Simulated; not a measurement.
# CsHgCl3, PBE: a self-consistent calculation at fixed positions

Program: an electronic-structure code (development build), plane waves with its own PAW datasets. The cell is disordered. It was generated, and needn't be a real material.

## Input

Lengths are in Å, energies in eV and positions fractional. Keys for the starting density, mixing and convergence are left out.

```yaml
crystal:
  lattice:
    - [5.26459, -0.063924, 0.475971]
    - [-0.060853, 7.216204, -0.737582]
    - [0.448206, 0.12664, 4.544275]
  atoms:
    - { symbol: Cs, position: [0.808649, 0.288671, 0.866743] }
    - { symbol: Hg, position: [0.656925, 0.73278, 0.412356] }
    - { symbol: Cl, position: [0.368339, 0.061454, 0.433416] }
    - { symbol: Cl, position: [0.162077, 0.584163, 0.326116] }
    - { symbol: Cl, position: [0.313397, 0.845909, 0.952418] }
kpoints:
  mp_grid: { grid: [4, 3, 4], shift: [0.0, 0.5, 0.0] }
magnetization:
  spin_polarized: false
scf:
  occupations: { method: fermi_dirac, width: 0.1045 }
  lower_state_search: "off"
hamiltonian:
  pseudopotentials: { kind: paw }
  xc: pbe
basis:
  ecutwfc: 420
```

## Result

- Free energy: -22725.4163 eV per cell, -4545.0833 eV per atom (its zero depends on the PAW datasets)
- Energy extrapolated to zero smearing: -22725.3339 eV per cell
- Valence electrons: 50
- k-points at the start of the run: 26
- Spin: not polarised

Electrons near each atom are the smooth valence density's integral over a sphere (radii in Å: Cs 1.40, Hg 1.40, Cl 1.28). The spheres may overlap, only waves up to 11 Å⁻¹ are summed, and the values aren't ionic charges.

| Atom | Electrons |
|---|---|
| Cs 1 | 6.68 |
| Hg 2 | 18.37 |
| Cl 3 | 6.13 |
| Cl 4 | 6.11 |
| Cl 5 | 6.08 |

Long-wave Fourier components of the smooth valence density, as its integral over the cell times exp(-iG·r), in electrons:

| h k l | d, Å | Re | Im |
|---|---|---|---|
| 0 1 0 | 7.233 | 0.28 | 17.1 |
| 1 0 0 | 5.193 | -10.2 | 5.32 |
| 0 0 1 | 4.476 | -12.3 | -9.56 |
| 1 -1 0 | 4.250 | -2.25 | 4.33 |
| 1 1 0 | 4.187 | -9.91 | -13.9 |
| 0 1 -1 | 3.932 | -10.2 | -14.0 |
| 1 0 1 | 3.752 | 7.78 | -2.76 |
| 0 1 1 | 3.692 | 11.8 | -8.35 |
| 0 2 0 | 3.616 | -13.8 | -4.01 |
| 1 -1 1 | 3.430 | -10.5 | -9.78 |
| 1 1 1 | 3.239 | 16.6 | 12.1 |
| 1 0 -1 | 3.117 | 6.29 | -9.90 |
| 1 -2 0 | 2.990 | 5.95 | -15.6 |
| 1 2 0 | 2.946 | 5.09 | -13.7 |

This state isn't known to be the ground state.
